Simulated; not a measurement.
# Ba2BiDyO6, PBE: a self-consistent calculation at fixed positions

Program: an electronic-structure code (development build), plane waves with its own PAW datasets. The cell is strained, with displaced atoms. It was generated, and needn't be a real material.

## Input

Lengths are in Å, energies in eV and positions fractional. Keys for the starting density, mixing and convergence are left out.

```yaml
crystal:
  lattice:
    - [-0.017565, 4.37158, 4.324013]
    - [4.512755, -0.095839, 4.402286]
    - [4.446152, 4.383251, -0.029236]
  atoms:
    - { symbol: Ba, position: [0.230884, 0.251167, 0.28652] }
    - { symbol: Ba, position: [0.697822, 0.749916, 0.745313] }
    - { symbol: Bi, position: [0.015589, 0.960763, 0.011416] }
    - { symbol: Dy, position: [0.535498, 0.504443, 0.482621] }
    - { symbol: O, position: [0.770588, 0.255912, 0.237975] }
    - { symbol: O, position: [0.267556, 0.757531, 0.246681] }
    - { symbol: O, position: [0.226224, 0.757093, 0.7507] }
    - { symbol: O, position: [0.745221, 0.252087, 0.75541] }
    - { symbol: O, position: [0.247497, 0.255224, 0.767067] }
    - { symbol: O, position: [0.745337, 0.738743, 0.27626] }
kpoints:
  mp_grid: { grid: [4, 4, 4], shift: [0.5, 0.0, 0.5] }
magnetization:
  spin_polarized: false
scf:
  occupations: { method: fermi_dirac }
  lower_state_search: "off"
hamiltonian:
  pseudopotentials: { kind: paw }
  xc: pbe
basis:
  ecutwfc: 420
```

## Result

- Free energy: -38308.7513 eV per cell, -3830.8751 eV per atom (its zero depends on the PAW datasets)
- Energy extrapolated to zero smearing: -38308.3845 eV per cell
- Valence electrons: 91
- k-points at the start of the run: 32
- Spin: not polarised

Electrons near each atom are the smooth valence density's integral over a sphere (radii in Å: Ba 1.40, Bi 1.40, Dy 1.40, O 0.95). The spheres may overlap, only waves up to 11 Å⁻¹ are summed, and the values aren't ionic charges.

| Atom | Electrons |
|---|---|
| Ba 1 | 7.30 |
| Ba 2 | 7.33 |
| Bi 3 | 12.87 |
| Dy 4 | 18.33 |
| O 5 | 5.56 |
| O 6 | 5.61 |
| O 7 | 5.62 |
| O 8 | 5.58 |
| O 9 | 5.52 |
| O 10 | 5.72 |

Long-wave Fourier components of the smooth valence density, as its integral over the cell times exp(-iG·r), in electrons:

| h k l | d, Å | Re | Im |
|---|---|---|---|
| 0 1 0 | 5.208 | -5.78 | 3.13 |
| 0 0 1 | 5.106 | -6.20 | -2.30 |
| 1 0 0 | 5.085 | -5.29 | 2.24 |
| 1 1 1 | 5.059 | -3.96 | 3.52 |
| 0 1 1 | 4.487 | 25.4 | 2.71 |
| 1 0 1 | 4.424 | 25.5 | -5.19 |
| 1 1 0 | 4.377 | 25.0 | -6.35 |
| 1 -1 0 | 3.180 | 18.6 | -4.00 |
| 1 2 1 | 3.150 | 18.4 | 1.30 |
| 0 1 -1 | 3.150 | 18.8 | -0.45 |
| 1 1 2 | 3.121 | 18.4 | -1.96 |
| 1 0 -1 | 3.116 | 18.2 | -3.68 |
| 2 1 1 | 3.074 | 17.0 | -0.60 |
| 0 2 1 | 2.725 | -5.47 | 2.29 |

This state isn't known to be the ground state.
